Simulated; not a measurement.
# NSnCa3, PBE: a self-consistent calculation at fixed positions

Program: an electronic-structure code (development build), plane waves with its own PAW datasets. The cell is disordered. It was generated, and needn't be a real material.

## Input

Lengths are in Å, energies in eV and positions fractional. Keys for the starting density, mixing and convergence are left out.

```yaml
crystal:
  lattice:
    - [4.460675, 0.411171, 0.022887]
    - [-0.357761, 5.704286, -0.01315]
    - [-0.38806, 0.59278, 4.777412]
  atoms:
    - { symbol: "N", position: [0.183767, 0.130697, 0.375518] }
    - { symbol: Sn, position: [0.274954, 0.526703, 0.422543] }
    - { symbol: Ca, position: [0.158874, 0.85815, 0.839916] }
    - { symbol: Ca, position: [0.68708, 0.923907, 0.303195] }
    - { symbol: Ca, position: [0.723216, 0.41993, 0.912027] }
kpoints:
  mp_grid: { grid: [4, 3, 4], shift: [0.0, 0.5, 0.0] }
magnetization:
  spin_polarized: false
scf:
  occupations: { method: fermi_dirac }
  lower_state_search: "off"
hamiltonian:
  pseudopotentials: { kind: paw }
  xc: pbe
basis:
  ecutwfc: 420
```

## Result

- Free energy: -11859.0986 eV per cell, -2371.8197 eV per atom (its zero depends on the PAW datasets)
- Energy extrapolated to zero smearing: -11859.0470 eV per cell
- Valence electrons: 49
- k-points at the start of the run: 26
- Spin: not polarised

Electrons near each atom are the smooth valence density's integral over a sphere (radii in Å: N 1.02, Sn 1.40, Ca 1.40). The spheres may overlap, only waves up to 11 Å⁻¹ are summed, and the values aren't ionic charges.

| Atom | Electrons |
|---|---|
| N 1 | 4.53 |
| Sn 2 | 12.35 |
| Ca 3 | 8.54 |
| Ca 4 | 8.55 |
| Ca 5 | 8.46 |

Long-wave Fourier components of the smooth valence density, as its integral over the cell times exp(-iG·r), in electrons:

| h k l | d, Å | Re | Im |
|---|---|---|---|
| 0 1 0 | 5.667 | -3.28 | 4.87 |
| 0 0 1 | 4.781 | -4.96 | -5.08 |
| 1 0 0 | 4.467 | -0.02 | -6.76 |
| 0 1 1 | 3.908 | 0.75 | -2.89 |
| 1 1 0 | 3.574 | 6.86 | 3.64 |
| 1 -1 0 | 3.446 | 0.09 | 2.37 |
| 0 1 -1 | 3.444 | 2.77 | 2.20 |
| 1 0 -1 | 3.381 | 1.87 | 6.75 |
| 1 0 1 | 3.159 | 1.74 | 14.0 |
| 1 -1 -1 | 2.985 | -20.3 | -10.3 |
| 1 1 1 | 2.899 | 13.1 | 0.53 |
| 0 2 0 | 2.833 | 12.1 | 8.01 |
| 1 1 -1 | 2.828 | -1.45 | -19.0 |
| 1 -1 1 | 2.638 | 9.54 | -18.3 |

This state isn't known to be the ground state.
